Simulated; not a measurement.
# NiSbTb, PBE: a self-consistent calculation at fixed positions

Program: an electronic-structure code (development build), plane waves with its own PAW datasets. The cell is a known structure type with other elements put in, at an estimated volume, with no exact symmetry. It was generated, and needn't be a real material.

## Input

Lengths are in Å, energies in eV and positions fractional. Keys for the starting density, mixing and convergence are left out.

```yaml
crystal:
  lattice:
    - [-0.133738, 3.040343, 3.116873]
    - [2.950484, -0.0793, 3.062435]
    - [2.987877, 3.023298, -0.116693]
  atoms:
    - { symbol: Ni, position: [0.255491, 0.241596, 0.214623], spin: 1.22, spin_axis: [0.0, 0.0, 1.0] }
    - { symbol: Sb, position: [0.999716, 0.030208, 0.995838] }
    - { symbol: Tb, position: [0.493142, 0.484787, 0.530859], spin: 3.67, spin_axis: [0.88375, 0.0, 0.46795] }
kpoints:
  mp_grid: { grid: [5, 5, 5], shift: [0.5, 0.5, 0.0] }
magnetization:
  noncollinear: true
  spin_orbit: false
scf:
  occupations: { method: fermi_dirac, width: 0.0267 }
hamiltonian:
  pseudopotentials: { kind: paw }
  xc: pbe
basis:
  ecutwfc: 420
```

## Result

The moments were held by a constraint that the input above leaves out: spin_locking {"lock_directions": true}.

- Free energy: -22269.8494 eV per cell, -7423.2831 eV per atom (its zero depends on the PAW datasets)
- Energy extrapolated to zero smearing: -22269.8486 eV per cell
- Valence electrons: 52
- k-points at the start of the run: 63
- Spin: spinor wavefunctions
- Total spin moment of the cell: about (5.3, 0.0, 2.8) μB

Electrons near each atom are the smooth valence density's integral over a sphere (radii in Å: Ni 1.38, Sb 1.40, Tb 1.40). The spheres may overlap, only waves up to 11 Å⁻¹ are summed, and the values aren't ionic charges. The spin moments are the program's own, under a smooth weight round each atom that overlaps its neighbours', so an atom can show some of a neighbour's spin and they needn't add up to the total.

| Atom | Electrons | Spin moment (x, y, z), μB |
|---|---|---|
| Ni 1 | 18.07 | 0.03, 0.00, 0.03 |
| Sb 2 | 13.40 | -0.01, 0.00, 0.00 |
| Tb 3 | 17.03 | 5.05, 0.00, 2.67 |

Long-wave Fourier components of the smooth valence density, as its integral over the cell times exp(-iG·r), in electrons:

| h k l | d, Å | Re | Im |
|---|---|---|---|
| 1 0 0 | 3.640 | -3.42 | -15.4 |
| 0 0 1 | 3.610 | 0.64 | -11.6 |
| 0 1 0 | 3.555 | -2.24 | -17.9 |
| 1 1 1 | 3.434 | -6.45 | 13.2 |
| 1 1 0 | 3.144 | 6.96 | -0.33 |
| 1 0 1 | 3.070 | 7.10 | -4.09 |
| 0 1 1 | 3.031 | 7.21 | -6.34 |
| 1 0 -1 | 2.246 | 26.2 | -1.04 |
| 0 1 -1 | 2.220 | 25.9 | -0.87 |
| 1 -1 0 | 2.193 | 26.1 | -0.20 |
| 2 1 1 | 2.173 | 25.7 | 1.18 |
| 1 2 1 | 2.124 | 24.6 | 1.37 |
| 1 1 2 | 2.123 | 23.9 | 2.06 |
| 1 1 -1 | 1.921 | -3.40 | -13.3 |

An open f shell has many self-consistent states, and a run often ends in a higher one.
